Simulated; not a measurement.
# Na2B2F8, a composed functional: a self-consistent calculation at fixed positions

Program: an electronic-structure code (development build), plane waves with its own PAW datasets. The cell is a known structure type with other elements put in, at an estimated volume, with no exact symmetry. It was generated, and needn't be a real material.

## Input

Lengths are in Å, energies in eV and positions fractional. Keys for the starting density, mixing and convergence are left out.

```yaml
crystal:
  lattice:
    - [3.43840535, 3.17976381, 0.0152614]
    - [3.43073704, -3.17139155, -0.0067327]
    - [-0.00847254, -0.02385427, -6.75146748]
  atoms:
    - { symbol: Na, position: [0.655643, 0.351146, 0.754825] }
    - { symbol: Na, position: [0.322024, 0.649559, 0.250579] }
    - { symbol: B, position: [0.178477, 0.846798, 0.755839] }
    - { symbol: B, position: [0.830338, 0.172437, 0.251337] }
    - { symbol: F, position: [0.261216, 0.713879, 0.914365] }
    - { symbol: F, position: [0.728277, 0.271091, 0.433709] }
    - { symbol: F, position: [0.720937, 0.292839, 0.085312] }
    - { symbol: F, position: [0.303373, 0.708546, 0.573248] }
    - { symbol: F, position: [0.193855, 0.097556, 0.761599] }
    - { symbol: F, position: [0.784997, 0.840658, 0.263738] }
    - { symbol: F, position: [0.146364, 0.168241, 0.262996] }
    - { symbol: F, position: [0.877275, 0.78467, 0.74403] }
kpoints:
  mp_grid: { grid: [4, 4, 3], shift: [0.0, 0.5, 0.0] }
magnetization:
  spin_polarized: false
scf:
  occupations: { method: fermi_dirac }
  lower_state_search: "off"
hamiltonian:
  pseudopotentials: { kind: paw }
  xc:
    exchange: { pbe: { weight: 1.0, kappa: 0.452, mu: 0.1989 } }
    correlation: pbesol
basis:
  ecutwfc: 420
```

## Result

- Free energy: -9731.5381 eV per cell, -810.9615 eV per atom (its zero depends on the PAW datasets)
- Energy extrapolated to zero smearing: -9731.5381 eV per cell
- Valence electrons: 80
- k-points at the start of the run: 24
- Spin: not polarised

Electrons near each atom are the smooth valence density's integral over a sphere (radii in Å: Na 1.40, B 1.15, F 0.96). The spheres may overlap, only waves up to 11 Å⁻¹ are summed, and the values aren't ionic charges.

| Atom | Electrons |
|---|---|
| Na 1 | 8.28 |
| Na 2 | 8.30 |
| B 3 | 7.60 |
| B 4 | 5.51 |
| F 5 | 6.94 |
| F 6 | 6.83 |
| F 7 | 6.86 |
| F 8 | 6.78 |
| F 9 | 7.01 |
| F 10 | 6.73 |
| F 11 | 6.77 |
| F 12 | 6.81 |

Long-wave Fourier components of the smooth valence density, as its integral over the cell times exp(-iG·r), in electrons:

| h k l | d, Å | Re | Im |
|---|---|---|---|
| 0 0 1 | 6.751 | -1.34 | 0.28 |
| 1 0 0 | 4.669 | 1.58 | -0.75 |
| 0 1 0 | 4.658 | 0.45 | 2.44 |
| 1 0 -1 | 3.852 | -3.03 | -1.30 |
| 0 1 1 | 3.840 | -5.27 | -0.47 |
| 1 0 1 | 3.828 | 4.48 | -0.65 |
| 0 1 -1 | 3.828 | 3.85 | -0.21 |
| 1 1 0 | 3.435 | 28.6 | -1.15 |
| 0 0 2 | 3.376 | -26.3 | 2.61 |
| 1 -1 0 | 3.175 | -6.92 | -3.18 |
| 1 1 -1 | 3.064 | -0.46 | -1.91 |
| 1 1 1 | 3.058 | 0.74 | 2.24 |
| 1 -1 -1 | 2.881 | -18.9 | -2.08 |
| 1 -1 1 | 2.866 | 17.7 | -3.21 |

This state isn't known to be the ground state.
